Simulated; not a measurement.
# P4Si2Mg2, LDA: a self-consistent calculation at fixed positions

Program: an electronic-structure code (development build), plane waves with its own PAW datasets. The cell is strained, with displaced atoms. It was generated, and needn't be a real material.

## Input

Lengths are in Å, energies in eV and positions fractional. Keys for the starting density, mixing and convergence are left out.

```yaml
crystal:
  lattice:
    - [3.9e-05, 5.617059, 0.000236]
    - [5.615878, 3.9e-05, -3.1e-05]
    - [2.807986, 2.808341, -4.949504]
  atoms:
    - { symbol: P, position: [0.69588, 0.158779, 0.232041] }
    - { symbol: P, position: [0.867294, 0.914143, 0.765714] }
    - { symbol: P, position: [0.101743, 0.63951, 0.222557] }
    - { symbol: P, position: [0.383287, 0.349356, 0.749044] }
    - { symbol: Si, position: [0.005522, 0.984823, 0.056925] }
    - { symbol: Si, position: [0.735782, 0.24661, 0.53164] }
    - { symbol: Mg, position: [0.261277, 0.753202, 0.490829] }
    - { symbol: Mg, position: [0.524207, 0.525221, 0.975565] }
kpoints:
  mp_grid: { grid: [4, 4, 4], shift: [0.0, 0.0, 0.5] }
magnetization:
  spin_polarized: false
scf:
  occupations: { method: fermi_dirac }
  lower_state_search: "off"
hamiltonian:
  pseudopotentials: { kind: paw }
  xc: lda
basis:
  ecutwfc: 420
```

## Result

- Free energy: -7926.5151 eV per cell, -990.8144 eV per atom (its zero depends on the PAW datasets)
- Energy extrapolated to zero smearing: -7926.5149 eV per cell
- Valence electrons: 48
- k-points at the start of the run: 32
- Spin: not polarised

Electrons near each atom are the smooth valence density's integral over a sphere (radii in Å: P 1.39, Si 1.40, Mg 1.40). The spheres may overlap, only waves up to 11 Å⁻¹ are summed, and the values aren't ionic charges.

| Atom | Electrons |
|---|---|
| P 1 | 4.83 |
| P 2 | 4.73 |
| P 3 | 4.96 |
| P 4 | 4.87 |
| Si 5 | 4.01 |
| Si 6 | 3.85 |
| Mg 7 | 9.06 |
| Mg 8 | 9.29 |

Long-wave Fourier components of the smooth valence density, as its integral over the cell times exp(-iG·r), in electrons:

| h k l | d, Å | Re | Im |
|---|---|---|---|
| 0 0 1 | 4.950 | 1.15 | 0.53 |
| 1 0 0 | 4.886 | -5.39 | -3.37 |
| 1 0 1 | 4.885 | -4.82 | 3.56 |
| 0 1 1 | 4.885 | -4.48 | -5.07 |
| 0 1 0 | 4.885 | -5.09 | 6.36 |
| 1 1 1 | 3.971 | -0.50 | -1.71 |
| 1 -1 0 | 3.971 | -0.02 | 0.29 |
| 1 1 0 | 3.098 | 17.6 | 4.85 |
| 1 -1 -1 | 3.098 | 16.2 | -8.99 |
| 1 1 2 | 3.098 | 15.8 | -8.34 |
| 1 -1 1 | 3.098 | 15.8 | 8.26 |
| 1 0 -1 | 2.845 | -4.88 | 9.55 |
| 1 0 2 | 2.845 | -6.51 | -8.64 |
| 0 1 2 | 2.845 | -7.56 | 5.62 |

This state isn't known to be the ground state.
